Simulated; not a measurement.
# Au8P12Mo, PBE: a self-consistent calculation at fixed positions

Program: an electronic-structure code (development build), plane waves with its own PAW datasets. The cell is a crystal's, with a point defect. It was generated, and needn't be a real material.

## Input

Lengths are in Å, energies in eV and positions fractional. Keys for the starting density, mixing and convergence are left out.

```yaml
crystal:
  lattice:
    - [6.000246, -0.018061, 0.002843]
    - [3.022363, -7.422818, -0.000886]
    - [-2.986371, 0.006141, -9.088442]
  atoms:
    - { symbol: Au, position: [0.126875, 0.781977, 0.007847] }
    - { symbol: Au, position: [0.609357, 0.791194, 0.494981] }
    - { symbol: Au, position: [0.893563, 0.233662, 0.990651] }
    - { symbol: Au, position: [0.413509, 0.216115, 0.513292] }
    - { symbol: Au, position: [0.772802, 0.507778, 0.256463] }
    - { symbol: Au, position: [0.259484, 0.499284, 0.756456] }
    - { symbol: Au, position: [0.234907, 0.507579, 0.235636] }
    - { symbol: Au, position: [0.752099, 0.492037, 0.729904] }
    - { symbol: P, position: [0.964298, 0.99705, 0.241783] }
    - { symbol: P, position: [0.45751, 0.992163, 0.766559] }
    - { symbol: P, position: [0.535126, 0.990653, 0.24998] }
    - { symbol: P, position: [0.046821, 0.989154, 0.733655] }
    - { symbol: P, position: [0.97269, 0.23016, 0.40868] }
    - { symbol: P, position: [0.472669, 0.222598, 0.894943] }
    - { symbol: P, position: [0.296006, 0.235596, 0.070283] }
    - { symbol: P, position: [0.806129, 0.239922, 0.596228] }
    - { symbol: P, position: [0.509875, 0.760552, 0.068688] }
    - { symbol: P, position: [0.031414, 0.758474, 0.596253] }
    - { symbol: P, position: [0.198061, 0.762382, 0.424315] }
    - { symbol: P, position: [0.730249, 0.747391, 0.92151] }
    - { symbol: Mo, position: [0.524826, 0.479713, 0.497872] }
kpoints:
  mp_grid: { grid: [4, 3, 2], shift: [0.0, 0.5, 0.5] }
magnetization:
  spin_polarized: false
scf:
  occupations: { method: fermi_dirac, width: 0.1162 }
  lower_state_search: "off"
hamiltonian:
  pseudopotentials: { kind: paw }
  xc: pbe
basis:
  ecutwfc: 420
```

## Result

- Free energy: -119213.3526 eV per cell, -5676.8263 eV per atom (its zero depends on the PAW datasets)
- Energy extrapolated to zero smearing: -119213.1634 eV per cell
- Valence electrons: 226
- k-points at the start of the run: 12
- Spin: not polarised

Electrons near each atom are the smooth valence density's integral over a sphere (radii in Å: Au 1.40, P 1.39, Mo 1.40). The spheres may overlap, only waves up to 11 Å⁻¹ are summed, and the values aren't ionic charges.

| Atom | Electrons |
|---|---|
| Au 1 | 18.09 |
| Au 2 | 17.97 |
| Au 3 | 17.91 |
| Au 4 | 18.04 |
| Au 5 | 17.80 |
| Au 6 | 17.87 |
| Au 7 | 17.90 |
| Au 8 | 18.27 |
| P 9 | 4.32 |
| P 10 | 4.66 |
| P 11 | 4.26 |
| P 12 | 4.66 |
| P 13 | 4.67 |
| P 14 | 4.96 |
| P 15 | 4.74 |
| P 16 | 5.67 |
| P 17 | 5.07 |
| P 18 | 5.02 |
| P 19 | 4.93 |
| P 20 | 4.75 |
| Mo 21 | 13.51 |

Long-wave Fourier components of the smooth valence density, as the integral over the cell of the density times exp(-iG·r), in electrons:

| h k l | d, Å | Re | Im |
|---|---|---|---|
| 0 0 1 | 9.087 | -12.9 | 2.42 |
| 0 1 0 | 7.414 | -49.4 | -0.45 |
| 0 1 1 | 5.746 | 15.7 | 2.00 |
| 0 1 -1 | 5.743 | 3.65 | 1.43 |
| 1 1 0 | 5.330 | 9.83 | -1.14 |
| 1 1 -1 | 5.327 | 24.5 | -4.63 |
| 1 0 0 | 5.309 | -9.70 | 1.26 |
| 1 0 -1 | 5.307 | 47.4 | -4.70 |
| 0 0 2 | 4.543 | 10.5 | -5.01 |
| 1 1 1 | 4.104 | 19.4 | 3.72 |
| 1 1 -2 | 4.099 | 9.05 | -0.69 |
| 1 0 1 | 4.094 | 40.8 | -13.5 |
| 1 0 -2 | 4.091 | -11.8 | 2.26 |
| 0 1 2 | 3.875 | 47.1 | 1.94 |

This state isn't known to be the ground state.
